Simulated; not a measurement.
# N2Zn2Li2O4Ni2Hg2, PBE +U: a self-consistent calculation at fixed positions

Program: an electronic-structure code (development build), plane waves with its own PAW datasets. The cell is a stack of two films. It was generated, and needn't be a real material.

## Input

Lengths are in Å, energies in eV and positions fractional. Keys for the starting density, mixing and convergence are left out.

```yaml
crystal:
  lattice:
    - [5.31346, -0.110101, 0.039148]
    - [-0.066194, 3.1633, -0.010257]
    - [0.069821, -0.030428, 9.636974]
  atoms:
    - { symbol: "N", position: [0.260431, 0.502989, 0.089746] }
    - { symbol: "N", position: [0.755905, 0.019404, 0.283089] }
    - { symbol: Zn, position: [0.979254, 0.994706, 0.078116] }
    - { symbol: Zn, position: [0.500281, 0.543661, 0.269036] }
    - { symbol: Li, position: [0.496764, 0.025309, 0.101258] }
    - { symbol: Li, position: [0.007413, 0.511792, 0.273034] }
    - { symbol: O, position: [0.080527, 0.797901, 0.513061] }
    - { symbol: O, position: [0.256342, 0.279651, 0.778779] }
    - { symbol: O, position: [0.663808, 0.278095, 0.479872] }
    - { symbol: O, position: [0.843293, 0.781708, 0.756162] }
    - { symbol: Ni, position: [0.978807, 0.27846, 0.63544], spin: 2.0 }
    - { symbol: Ni, position: [0.123198, 0.798565, 0.907496], spin: -2.0 }
    - { symbol: Hg, position: [0.468865, 0.785769, 0.635453] }
    - { symbol: Hg, position: [0.624635, 0.287357, 0.902973] }
kpoints:
  mp_grid: { grid: [4, 6, 2], shift: [0.0, 0.5, 0.5] }
magnetization:
  spin_polarized: true
scf:
  occupations: { method: fermi_dirac }
hamiltonian:
  pseudopotentials: { kind: paw }
  xc: pbe
  hubbard:
    projectors: all-electron-ortho-atomic
    sites: [{ species: Ni, l: d, u_eff: 5.49 }]
basis:
  ecutwfc: 420
```

## Result

- Free energy: -49375.6095 eV per cell, -3526.8293 eV per atom (its zero depends on the PAW datasets)
- Energy extrapolated to zero smearing: -49375.5193 eV per cell
- Valence electrons: 140
- k-points at the start of the run: 24
- Spin: collinear
- Total spin moment of the cell: about 0.2 μB

Electrons near each atom are the smooth valence density's integral over a sphere (radii in Å: N 1.02, Zn 1.40, Li 1.40, O 0.95, Ni 1.38, Hg 1.40). The spheres may overlap, only waves up to 11 Å⁻¹ are summed, and the values aren't ionic charges. The spin moments are the program's own, from other spheres that don't overlap.

| Atom | Electrons | Spin moment, μB |
|---|---|---|
| N 1 | 4.75 | -0.04 |
| N 2 | 4.62 | 0.02 |
| Zn 3 | 12.06 | -0.01 |
| Zn 4 | 11.46 | 0.00 |
| Li 5 | 4.03 | 0.00 |
| Li 6 | 3.24 | 0.00 |
| O 7 | 5.48 | -0.14 |
| O 8 | 5.63 | -0.05 |
| O 9 | 5.39 | -0.03 |
| O 10 | 5.62 | -0.04 |
| Ni 11 | 17.64 | 1.56 |
| Ni 12 | 18.02 | -1.01 |
| Hg 13 | 18.56 | -0.01 |
| Hg 14 | 18.68 | -0.01 |

Long-wave Fourier components of the smooth valence density, as its integral over the cell times exp(-iG·r), in electrons:

| h k l | d, Å | Re | Im |
|---|---|---|---|
| 0 0 1 | 9.636 | 9.44 | 30.5 |
| 1 0 0 | 5.310 | 3.68 | 1.81 |
| 0 0 2 | 4.818 | 0.20 | -9.02 |
| 1 0 1 | 4.679 | 10.2 | 1.97 |
| 1 0 -1 | 4.622 | 1.46 | -12.6 |
| 1 0 2 | 3.594 | 6.04 | -11.0 |
| 1 0 -2 | 3.543 | 15.9 | 5.46 |
| 0 0 3 | 3.212 | 10.7 | 31.1 |
| 0 1 0 | 3.161 | 2.61 | 1.77 |
| 0 1 -1 | 3.009 | 5.08 | -3.75 |
| 0 1 1 | 2.998 | 8.41 | 5.31 |
| 1 -1 0 | 2.767 | -4.52 | 2.38 |
| 1 0 3 | 2.766 | -2.32 | -8.39 |
| 1 0 -3 | 2.731 | 1.13 | 12.0 |

This state isn't known to be the ground state.
